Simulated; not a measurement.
# I6Tl2Pb2, r2SCAN: a self-consistent calculation at fixed positions

Program: an electronic-structure code (development build), plane waves with its own PAW datasets. The cell is a slab in vacuum. It was generated, and needn't be a real material.

## Input

Lengths are in Å, energies in eV and positions fractional. Keys for the starting density, mixing and convergence are left out.

```yaml
crystal:
  lattice:
    - [12.161308, 0.0, 0.0]
    - [-0.05835, 4.709863, 0.0]
    - [0.0, 0.0, 23.02443348]
  atoms:
    - { symbol: I, position: [0.760682, 0.994654, 0.36917304] }
    - { symbol: I, position: [0.261998, 0.385326, 0.57198964] }
    - { symbol: Tl, position: [0.76325, 0.48083, 0.47941016] }
    - { symbol: Tl, position: [0.251428, 0.986006, 0.46025623] }
    - { symbol: I, position: [0.967419, 0.897374, 0.54910781] }
    - { symbol: I, position: [0.427765, 0.369978, 0.4150545] }
    - { symbol: I, position: [0.041822, 0.469622, 0.40928374] }
    - { symbol: I, position: [0.567422, 0.931327, 0.53772433] }
    - { symbol: Pb, position: [0.036007, 0.372274, 0.62151341] }
    - { symbol: Pb, position: [0.52622, 0.390288, 0.63082697] }
kpoints:
  mp_grid: { grid: [2, 4, 1], shift: [0.0, 0.5, 0.0] }
magnetization:
  spin_polarized: false
scf:
  occupations: { method: fermi_dirac }
  lower_state_search: "off"
hamiltonian:
  pseudopotentials: { kind: paw }
  xc: r2scan
efield:
  axis: 3
  dipole_correction: true
  amplitude: -0.156
basis:
  ecutwfc: 500
```

## Result

- Free energy: -91928.7945 eV per cell, -9192.8794 eV per atom (its zero depends on the PAW datasets)
- Energy extrapolated to zero smearing: -91928.6480 eV per cell
- Valence electrons: 156
- k-points at the start of the run: 4
- Spin: not polarised

Electrons near each atom are the smooth valence density's integral over a sphere (radii in Å: I 1.40, Tl 1.40, Pb 1.40). The spheres may overlap, only waves up to 11 Å⁻¹ are summed, and the values aren't ionic charges.

| Atom | Electrons |
|---|---|
| I 1 | 14.97 |
| I 2 | 15.06 |
| Tl 3 | 11.12 |
| Tl 4 | 11.16 |
| I 5 | 15.06 |
| I 6 | 15.05 |
| I 7 | 14.99 |
| I 8 | 15.00 |
| Pb 9 | 11.90 |
| Pb 10 | 11.81 |

Long-wave Fourier components of the smooth valence density, as the integral over the cell of the density times exp(-iG·r), in electrons:

| h k l | d, Å | Re | Im |
|---|---|---|---|
| 0 0 1 | 23.024 | -132 | 1.09 |
| 1 0 0 | 12.160 | 2.85 | -2.24 |
| 0 0 2 | 11.512 | 73.7 | -1.51 |
| 1 0 1 | 10.753 | 7.14 | 2.28 |
| 1 0 -1 | 10.753 | -11.9 | 5.82 |
| 1 0 2 | 8.360 | -10.8 | -5.46 |
| 1 0 -2 | 8.360 | 12.4 | -8.24 |
| 0 0 3 | 7.675 | -10.9 | 1.83 |
| 1 0 3 | 6.490 | 6.40 | 6.57 |
| 1 0 -3 | 6.490 | -2.66 | 4.08 |
| 2 0 0 | 6.080 | 15.8 | -3.58 |
| 2 0 1 | 5.879 | -2.04 | 20.3 |
| 2 0 -1 | 5.879 | -21.3 | -15.9 |
| 0 0 4 | 5.756 | -29.5 | -3.44 |

This state isn't known to be the ground state.
